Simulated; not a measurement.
# Fe2P2O7, r2SCAN: a self-consistent calculation at fixed positions

Program: an electronic-structure code (development build), plane waves with its own PAW datasets. The cell is a known structure type with other elements put in, at an estimated volume. It was generated, and needn't be a real material.

## Input

Lengths are in Å, energies in eV and positions fractional. Keys for the starting density, mixing and convergence are left out.

```yaml
crystal:
  lattice:
    - [-4.59943956, 0.0, 0.0]
    - [-0.73573742, -4.33408688, 3.29420067]
    - [-0.73573742, 4.33408688, 3.29420067]
  atoms:
    - { symbol: Fe, position: [0.5, 0.3074, 0.6926] }
    - { symbol: Fe, position: [0.5, 0.6926, 0.3074] }
    - { symbol: P, position: [0.088, 0.213, 0.213] }
    - { symbol: P, position: [0.912, 0.787, 0.787] }
    - { symbol: O, position: [0.786, 0.369, 0.369] }
    - { symbol: O, position: [0.214, 0.631, 0.631] }
    - { symbol: O, position: [0.272, 0.077, 0.373] }
    - { symbol: O, position: [0.728, 0.627, 0.923] }
    - { symbol: O, position: [0.728, 0.923, 0.627] }
    - { symbol: O, position: [0.272, 0.373, 0.077] }
    - { symbol: O, position: [0.0, 0.0, 0.0] }
kpoints:
  mp_grid: { grid: [4, 4, 4], shift: [0.5, 0.5, 0.5] }
magnetization:
  spin_polarized: false
scf:
  occupations: { method: fermi_dirac }
  lower_state_search: "off"
hamiltonian:
  pseudopotentials: { kind: paw }
  xc: r2scan
basis:
  ecutwfc: 500
```

## Result

- Free energy: -14469.3568 eV per cell, -1315.3961 eV per atom (its zero depends on the PAW datasets)
- Energy extrapolated to zero smearing: -14469.3548 eV per cell
- Valence electrons: 84
- k-points at the start of the run: 20
- Spin: not polarised

Electrons near each atom are the smooth valence density's integral over a sphere (radii in Å: Fe 1.40, P 1.39, O 0.95). The spheres may overlap, only waves up to 11 Å⁻¹ are summed, and the values aren't ionic charges.

| Atom | Electrons |
|---|---|
| Fe 1 | 15.06 |
| Fe 2 | 15.06 |
| P 3 | 9.30 |
| P 4 | 9.30 |
| O 5 | 5.89 |
| O 6 | 5.89 |
| O 7 | 5.87 |
| O 8 | 5.87 |
| O 9 | 5.87 |
| O 10 | 5.87 |
| O 11 | 6.10 |

Long-wave Fourier components of the smooth valence density, as the integral over the cell of the density times exp(-iG·r), in electrons:

| h k l | d, Å | Re | Im |
|---|---|---|---|
| 0 0 1 | 5.245 | -8.33 | 0.00 |
| 0 1 0 | 5.245 | -8.33 | 0.00 |
| 1 0 0 | 4.489 | -17.2 | 0.00 |
| 0 1 -1 | 4.334 | -4.71 | 0.00 |
| 1 0 1 | 3.747 | 6.02 | 0.00 |
| 1 1 0 | 3.747 | 6.02 | 0.00 |
| 0 1 1 | 3.294 | 6.41 | 0.00 |
| 1 0 -1 | 3.151 | 17.6 | 0.00 |
| 1 -1 0 | 3.151 | 17.6 | 0.00 |
| 1 1 -1 | 3.118 | 27.3 | 0.00 |
| 1 -1 1 | 3.118 | 27.3 | 0.00 |
| 1 1 1 | 2.984 | -33.1 | 0.00 |
| 0 1 -2 | 2.646 | 15.2 | 0.00 |
| 0 2 -1 | 2.646 | 15.2 | 0.00 |

This state isn't known to be the ground state. Spin polarisation was switched off, and a magnetic state may lie much lower.
